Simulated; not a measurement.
# La2Fe2As2O2, PBE with spin-orbit coupling: a self-consistent calculation at fixed positions

Program: an electronic-structure code (development build), plane waves with its own PAW datasets. The cell matches entry 4107570 of the Crystallography Open Database, at 1.015 times its volume per atom.

## Input

Lengths are in Å, energies in eV and positions fractional. Keys for the starting density, mixing and convergence are left out.

```yaml
crystal:
  lattice:
    - [4.054809, 0.0, 0.0]
    - [0.0, 4.054809, 0.0]
    - [0.0, 0.0, 8.783092]
  atoms:
    - { symbol: La, position: [0.25, 0.25, 0.14154] }
    - { symbol: La, position: [0.75, 0.75, 0.85846] }
    - { symbol: Fe, position: [0.75, 0.25, 0.5], spin: 4, spin_axis: [0.0, 0.0, 1.0] }
    - { symbol: Fe, position: [0.25, 0.75, 0.5], spin: -4, spin_axis: [0.0, 0.0, 1.0] }
    - { symbol: As, position: [0.25, 0.25, 0.6512] }
    - { symbol: As, position: [0.75, 0.75, 0.3488] }
    - { symbol: O, position: [0.75, 0.25, 0.0] }
    - { symbol: O, position: [0.25, 0.75, 0.0] }
kpoints:
  mp_grid: { grid: [5, 5, 2], shift: [0.5, 0.5, 0.5] }
magnetization:
  noncollinear: true
  spin_orbit: true
scf:
  occupations: { method: fermi_dirac }
hamiltonian:
  pseudopotentials: { kind: paw_fr }
  xc: pbe
basis:
  ecutwfc: 420
```

## Result

- Free energy: -32329.1115 eV per cell, -4041.1389 eV per atom (its zero depends on the PAW datasets)
- Energy extrapolated to zero smearing: -32329.0328 eV per cell
- Valence electrons: 96
- k-points at the start of the run: 9
- Spin: spinor wavefunctions
- Total spin moment of the cell: about (0.0, 0.0, 0.0) μB

Electrons near each atom are the smooth valence density's integral over a sphere (radii in Å: La 1.40, Fe 1.40, As 1.40, O 0.95). The spheres may overlap, only waves up to 11 Å⁻¹ are summed, and the values aren't ionic charges. The spin moments are the program's own, under a smooth weight round each atom that overlaps its neighbours', so an atom can show some of a neighbour's spin and they needn't add up to the total.

| Atom | Electrons | Spin moment (x, y, z), μB |
|---|---|---|
| La 1 | 8.29 | 0.00, 0.00, 0.00 |
| La 2 | 8.29 | 0.00, 0.00, 0.00 |
| Fe 3 | 15.69 | 0.00, 0.00, 1.92 |
| Fe 4 | 15.69 | 0.00, 0.00, -1.92 |
| As 5 | 14.30 | 0.00, 0.00, 0.00 |
| As 6 | 14.30 | 0.00, 0.00, 0.00 |
| O 7 | 5.71 | 0.00, 0.00, -0.01 |
| O 8 | 5.71 | 0.00, 0.00, 0.01 |

Long-wave Fourier components of the smooth valence density, as its integral over the cell times exp(-iG·r), in electrons:

| h k l | d, Å | Re | Im |
|---|---|---|---|
| 0 0 1 | 8.783 | -23.4 | 0.00 |
| 0 0 2 | 4.391 | 27.1 | 0.00 |
| 0 1 1 | 3.681 | 10.0 | 0.00 |
| 0 1 -1 | 3.681 | -10.0 | 0.00 |
| 1 0 1 | 3.681 | 10.0 | 0.00 |
| 1 0 -1 | 3.681 | -10.0 | 0.00 |
| 0 1 2 | 2.979 | -26.8 | 0.00 |
| 0 1 -2 | 2.979 | 26.8 | 0.00 |
| 1 0 2 | 2.979 | -26.8 | 0.00 |
| 1 0 -2 | 2.979 | 26.8 | 0.00 |
| 0 0 3 | 2.928 | -1.41 | 0.00 |
| 1 1 0 | 2.867 | 4.06 | 0.00 |
| 1 -1 0 | 2.867 | -4.06 | 0.00 |
| 1 1 1 | 2.726 | -6.37 | 0.00 |

This state isn't known to be the ground state.
